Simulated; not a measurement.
# Sm8Ag8, PBE: a self-consistent calculation at fixed positions

Program: an electronic-structure code (development build), plane waves with its own PAW datasets. The cell is a crystal's, with a point defect. It was generated, and needn't be a real material.

## Input

Lengths are in Å, energies in eV and positions fractional. Keys for the starting density, mixing and convergence are left out.

```yaml
crystal:
  lattice:
    - [7.362589, -0.049227, -0.007953]
    - [-0.049227, 7.532094, -0.064214]
    - [-0.007953, -0.064214, 7.274037]
  atoms:
    - { symbol: Sm, position: [0.008968, 0.004521, 0.00128] }
    - { symbol: Ag, position: [0.003851, 0.511247, 0.990552] }
    - { symbol: Ag, position: [0.500797, 0.002786, 0.995866] }
    - { symbol: Ag, position: [0.496205, 0.991389, 0.510431] }
    - { symbol: Ag, position: [0.497135, 0.500778, 0.987964] }
    - { symbol: Ag, position: [0.489822, 0.491096, 0.500722] }
    - { symbol: Ag, position: [0.995814, 0.999235, 0.502763] }
    - { symbol: Ag, position: [0.000468, 0.4961, 0.503486] }
    - { symbol: Sm, position: [0.254209, 0.251007, 0.247052] }
    - { symbol: Sm, position: [0.252203, 0.745244, 0.251619] }
    - { symbol: Sm, position: [0.75299, 0.246195, 0.263013] }
    - { symbol: Sm, position: [0.746162, 0.253657, 0.750724] }
    - { symbol: Sm, position: [0.741262, 0.745047, 0.256825] }
    - { symbol: Ag, position: [0.746838, 0.74097, 0.749474] }
    - { symbol: Sm, position: [0.247434, 0.255871, 0.747743] }
    - { symbol: Sm, position: [0.250575, 0.747524, 0.752062] }
kpoints:
  mp_grid: { grid: [3, 3, 3], shift: [0.5, 0.5, 0.5] }
magnetization:
  spin_polarized: false
scf:
  occupations: { method: fermi_dirac }
  lower_state_search: "off"
hamiltonian:
  pseudopotentials: { kind: paw }
  xc: pbe
basis:
  ecutwfc: 420
```

## Result

- Free energy: -126647.6190 eV per cell, -7915.4762 eV per atom (its zero depends on the PAW datasets)
- Energy extrapolated to zero smearing: -126644.5285 eV per cell
- Valence electrons: 280
- k-points at the start of the run: 14
- Spin: not polarised

Electrons near each atom are the smooth valence density's integral over a sphere (radii in Å: Sm 1.40, Ag 1.40). The spheres may overlap, only waves up to 11 Å⁻¹ are summed, and the values aren't ionic charges.

| Atom | Electrons |
|---|---|
| Sm 1 | 13.90 |
| Ag 2 | 18.06 |
| Ag 3 | 18.06 |
| Ag 4 | 18.07 |
| Ag 5 | 18.08 |
| Ag 6 | 18.10 |
| Ag 7 | 18.06 |
| Ag 8 | 18.08 |
| Sm 9 | 13.73 |
| Sm 10 | 13.72 |
| Sm 11 | 13.72 |
| Sm 12 | 13.70 |
| Sm 13 | 13.67 |
| Ag 14 | 17.91 |
| Sm 15 | 13.74 |
| Sm 16 | 13.72 |

Long-wave Fourier components of the smooth valence density, as its integral over the cell times exp(-iG·r), in electrons:

| h k l | d, Å | Re | Im |
|---|---|---|---|
| 0 1 0 | 7.531 | -6.08 | 3.71 |
| 1 0 0 | 7.362 | -5.03 | 0.89 |
| 0 0 1 | 7.273 | -5.15 | 8.26 |
| 1 -1 0 | 5.300 | 0.11 | 1.35 |
| 0 1 -1 | 5.278 | 0.31 | 3.63 |
| 1 1 0 | 5.230 | -7.61 | 0.65 |
| 0 1 1 | 5.187 | -7.64 | -1.02 |
| 1 0 -1 | 5.180 | 0.04 | -1.13 |
| 1 0 1 | 5.168 | -7.76 | -2.77 |
| 1 -1 1 | 4.305 | -2.40 | 0.46 |
| 1 1 -1 | 4.274 | -4.70 | 5.57 |
| 1 -1 -1 | 4.262 | -4.99 | -5.05 |
| 1 1 1 | 4.219 | -3.87 | -5.00 |
| 0 2 0 | 3.765 | 24.3 | -1.64 |

This state isn't known to be the ground state.
